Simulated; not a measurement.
# BrSmBi2O4, PBE +U: a self-consistent calculation at fixed positions

Program: an electronic-structure code (development build), plane waves with its own PAW datasets. The cell is a slab in vacuum. It was generated, and needn't be a real material.

## Input

Lengths are in Å, energies in eV and positions fractional. Keys for the starting density, mixing and convergence are left out.

```yaml
crystal:
  lattice:
    - [3.863253, 0.0, 0.0]
    - [0.062616, -10.021223, 0.0]
    - [0.0, 0.0, 19.97911434]
  atoms:
    - { symbol: Br, position: [0.042585, 0.40394, 0.51277958] }
    - { symbol: Sm, position: [0.062732, 0.988989, 0.42544428] }
    - { symbol: Bi, position: [0.520841, 0.667466, 0.45932773] }
    - { symbol: Bi, position: [0.44924, 0.113904, 0.56056106] }
    - { symbol: O, position: [0.500173, 0.706805, 0.57455572] }
    - { symbol: O, position: [0.017847, 0.775762, 0.48842497] }
    - { symbol: O, position: [0.456144, 0.116097, 0.4604698] }
    - { symbol: O, position: [0.990338, 0.03262, 0.54868997] }
  symmetry: { detect: false, time_reversal: true }
kpoints:
  mp_grid: { grid: [5, 2, 1], shift: [0.0, 0.5, 0.0] }
magnetization:
  spin_polarized: true
scf:
  occupations: { method: cold, width: 0.0914 }
  lower_state_search: "off"
hamiltonian:
  pseudopotentials: { kind: paw }
  xc: pbe
  hubbard:
    projectors: all-electron-ortho-atomic
    sites: [{ species: Sm, l: f, u_eff: 4.3 }]
efield:
  axis: 3
  dipole_correction: true
basis:
  ecutwfc: 420
```

## Result

- Free energy: -38086.1113 eV per cell, -4760.7639 eV per atom (its zero depends on the PAW datasets)
- Energy extrapolated to zero smearing: -38086.1113 eV per cell
- Valence electrons: 77
- k-points at the start of the run: 5
- Spin: collinear
- Total spin moment of the cell: about 7.0 μB

Electrons near each atom are the smooth valence density's integral over a sphere (radii in Å: Br 1.40, Sm 1.40, Bi 1.40, O 0.95). The spheres may overlap, only waves up to 11 Å⁻¹ are summed, and the values aren't ionic charges. The spin moments are the program's own, from other spheres that don't overlap.

| Atom | Electrons | Spin moment, μB |
|---|---|---|
| Br 1 | 5.97 | 0.02 |
| Sm 2 | 13.89 | 5.33 |
| Bi 3 | 12.62 | -0.01 |
| Bi 4 | 13.01 | 0.00 |
| O 5 | 5.22 | 0.98 |
| O 6 | 5.52 | 0.03 |
| O 7 | 5.73 | -0.05 |
| O 8 | 5.71 | -0.01 |

Eigenvalues of the Hubbard occupation matrices (spin up; spin down):

- Sm 2 4f: 0.01 0.73 0.99 0.99 0.99 1.00 1.00; 0.00 0.00 0.00 0.00 0.00 0.01 0.01

Long-wave Fourier components of the smooth valence density, as its integral over the cell times exp(-iG·r), in electrons:

| h k l | d, Å | Re | Im |
|---|---|---|---|
| 0 0 1 | 19.979 | -71.6 | -2.03 |
| 0 1 0 | 10.021 | 22.3 | 6.67 |
| 0 0 2 | 9.990 | 57.0 | 3.56 |
| 0 1 1 | 8.958 | -15.7 | -7.86 |
| 0 1 -1 | 8.958 | -24.0 | -4.71 |
| 0 1 2 | 7.075 | 5.60 | 7.58 |
| 0 1 -2 | 7.075 | 20.9 | 3.01 |
| 0 0 3 | 6.660 | -36.9 | -4.40 |
| 0 1 3 | 5.547 | 5.62 | -5.69 |
| 0 1 -3 | 5.547 | -14.5 | -2.34 |
| 0 2 0 | 5.011 | 5.59 | -23.0 |
| 0 0 4 | 4.995 | 16.2 | 4.63 |
| 0 2 1 | 4.860 | -1.78 | 17.8 |
| 0 2 -1 | 4.860 | -7.33 | 24.9 |

This state isn't known to be the ground state. An open f shell has many self-consistent states, and a run often ends in a higher one.
